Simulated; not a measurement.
# GeTiPt, r2SCAN +U: a self-consistent calculation at fixed positions

Program: an electronic-structure code (development build), plane waves with its own PAW datasets. The cell is a known structure type with other elements put in, then strained and with its atoms displaced. It was generated, and needn't be a real material.

## Input

Lengths are in Å, energies in eV and positions fractional. Keys for the starting density, mixing and convergence are left out.

```yaml
crystal:
  lattice:
    - [-0.003596, 3.011266, 2.982904]
    - [2.877219, -0.001842, 2.981149]
    - [2.904043, 3.036335, -0.028666]
  atoms:
    - { symbol: Ge, position: [0.563488, 0.445316, 0.483155] }
    - { symbol: Ti, position: [0.987608, 0.01244, 0.96801] }
    - { symbol: Pt, position: [0.224219, 0.263989, 0.210578] }
kpoints:
  mp_grid: { grid: [5, 5, 5], shift: [0.0, 0.5, 0.0] }
magnetization:
  spin_polarized: false
scf:
  occupations: { method: fermi_dirac }
  lower_state_search: "off"
hamiltonian:
  pseudopotentials: { kind: paw }
  xc: r2scan
  hubbard:
    projectors: all-electron-ortho-atomic
    sites: [{ species: Ti, l: d, u_eff: 2.82 }]
basis:
  ecutwfc: 500
```

## Result

- Free energy: -19343.6151 eV per cell, -6447.8717 eV per atom (its zero depends on the PAW datasets)
- Energy extrapolated to zero smearing: -19343.6147 eV per cell
- Valence electrons: 44
- k-points at the start of the run: 63
- Spin: not polarised

Electrons near each atom are the smooth valence density's integral over a sphere (radii in Å: Ge 1.40, Ti 1.40, Pt 1.40). The spheres may overlap, only waves up to 11 Å⁻¹ are summed, and the values aren't ionic charges.

| Atom | Electrons |
|---|---|
| Ge 1 | 13.40 |
| Ti 2 | 10.95 |
| Pt 3 | 17.47 |

Eigenvalues of the Hubbard occupation matrices (for one spin):

- Ti 2 3d: 0.16 0.19 0.30 0.34 0.38

Long-wave Fourier components of the smooth valence density, as the integral over the cell of the density times exp(-iG·r), in electrons:

| h k l | d, Å | Re | Im |
|---|---|---|---|
| 0 0 1 | 3.460 | 0.47 | -11.4 |
| 1 0 0 | 3.422 | 0.34 | -7.33 |
| 0 1 0 | 3.418 | -2.94 | -16.2 |
| 1 1 1 | 3.416 | -6.45 | 12.6 |
| 1 0 1 | 3.025 | 6.24 | -5.17 |
| 1 1 0 | 2.996 | 6.03 | -1.35 |
| 0 1 1 | 2.892 | 5.10 | 3.30 |
| 0 1 -1 | 2.138 | 19.1 | -1.96 |
| 2 1 1 | 2.119 | 18.2 | 2.08 |
| 1 1 2 | 2.099 | 17.9 | 6.85 |
| 1 0 -1 | 2.092 | 18.4 | -4.83 |
| 1 -1 0 | 2.082 | 17.0 | -2.60 |
| 1 2 1 | 2.070 | 18.4 | 5.04 |
| 1 0 2 | 1.825 | -6.09 | 7.28 |

This state isn't known to be the ground state.
